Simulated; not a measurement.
# Nd6Bi2, PBE +U: a self-consistent calculation at fixed positions

Program: an electronic-structure code (development build), plane waves with its own PAW datasets. The cell is a known structure type with other elements put in, at an estimated volume. It was generated, and needn't be a real material.

## Input

Lengths are in Å, energies in eV and positions fractional. Keys for the starting density, mixing and convergence are left out.

```yaml
crystal:
  lattice:
    - [5.00222043, 0.0, 5.00222043]
    - [0.0, 5.00222043, 0.0]
    - [5.00222043, 0.0, -5.00222043]
  atoms:
    - { symbol: Nd, position: [0.25, 0.5, 0.75], spin: 3.0 }
    - { symbol: Nd, position: [0.75, 0.5, 0.25], spin: 3.0 }
    - { symbol: Nd, position: [0.0, 0.0, 0.5], spin: 3.0 }
    - { symbol: Nd, position: [0.5, 0.0, 0.0], spin: 3.0 }
    - { symbol: Nd, position: [0.25, 0.5, 0.25], spin: 3.0 }
    - { symbol: Nd, position: [0.75, 0.5, 0.75], spin: 3.0 }
    - { symbol: Bi, position: [0.0, 0.0, 0.0] }
    - { symbol: Bi, position: [0.5, 0.0, 0.5] }
kpoints:
  mp_grid: { grid: [3, 4, 3], shift: [0.0, 0.0, 0.0] }
magnetization:
  spin_polarized: true
scf:
  occupations: { method: fermi_dirac, width: 0.0835 }
hamiltonian:
  pseudopotentials: { kind: paw }
  xc: pbe
  hubbard: { projectors: atomic, sites: [{ species: Nd, l: f, u_eff: 5.98 }] }
basis:
  ecutwfc: 420
```

## Result

- Free energy: -68777.9942 eV per cell, -8597.2493 eV per atom (its zero depends on the PAW datasets)
- Energy extrapolated to zero smearing: -68777.8878 eV per cell
- Valence electrons: 114
- k-points at the start of the run: 19 (the crystal's symmetry wasn't imposed)
- Spin: collinear
- Total spin moment of the cell: about 21.6 μB

Electrons near each atom are the smooth valence density's integral over a sphere (radii in Å: Nd 1.40, Bi 1.40). The spheres may overlap, only waves up to 11 Å⁻¹ are summed, and the values aren't ionic charges. The spin moments are the program's own, from other spheres that don't overlap.

| Atom | Electrons | Spin moment, μB |
|---|---|---|
| Nd 1 | 11.54 | 3.37 |
| Nd 2 | 11.54 | 3.37 |
| Nd 3 | 11.54 | 3.40 |
| Nd 4 | 11.54 | 3.40 |
| Nd 5 | 11.54 | 3.37 |
| Nd 6 | 11.54 | 3.37 |
| Bi 7 | 12.93 | -0.04 |
| Bi 8 | 12.93 | -0.04 |

Long-wave Fourier components of the smooth valence density, as its integral over the cell times exp(-iG·r), in electrons:

| h k l | d, Å | Re | Im |
|---|---|---|---|
| 0 1 0 | 5.002 | 2.69 | 0.00 |
| 1 0 1 | 5.002 | 2.69 | 0.00 |
| 1 0 -1 | 5.002 | 2.69 | 0.00 |
| 0 0 2 | 3.537 | 3.21 | 0.00 |
| 1 1 1 | 3.537 | 3.20 | 0.00 |
| 1 1 -1 | 3.537 | 3.20 | 0.00 |
| 1 -1 1 | 3.537 | 3.20 | 0.00 |
| 1 -1 -1 | 3.537 | 3.20 | 0.00 |
| 2 0 0 | 3.537 | 3.21 | 0.00 |
| 0 1 2 | 2.888 | 51.9 | 0.00 |
| 0 1 -2 | 2.888 | 51.9 | 0.00 |
| 2 1 0 | 2.888 | 51.9 | 0.00 |
| 2 -1 0 | 2.888 | 51.9 | 0.00 |
| 0 2 0 | 2.501 | 42.3 | 0.00 |

This state isn't known to be the ground state. An open f shell has many self-consistent states, and a run often ends in a higher one.
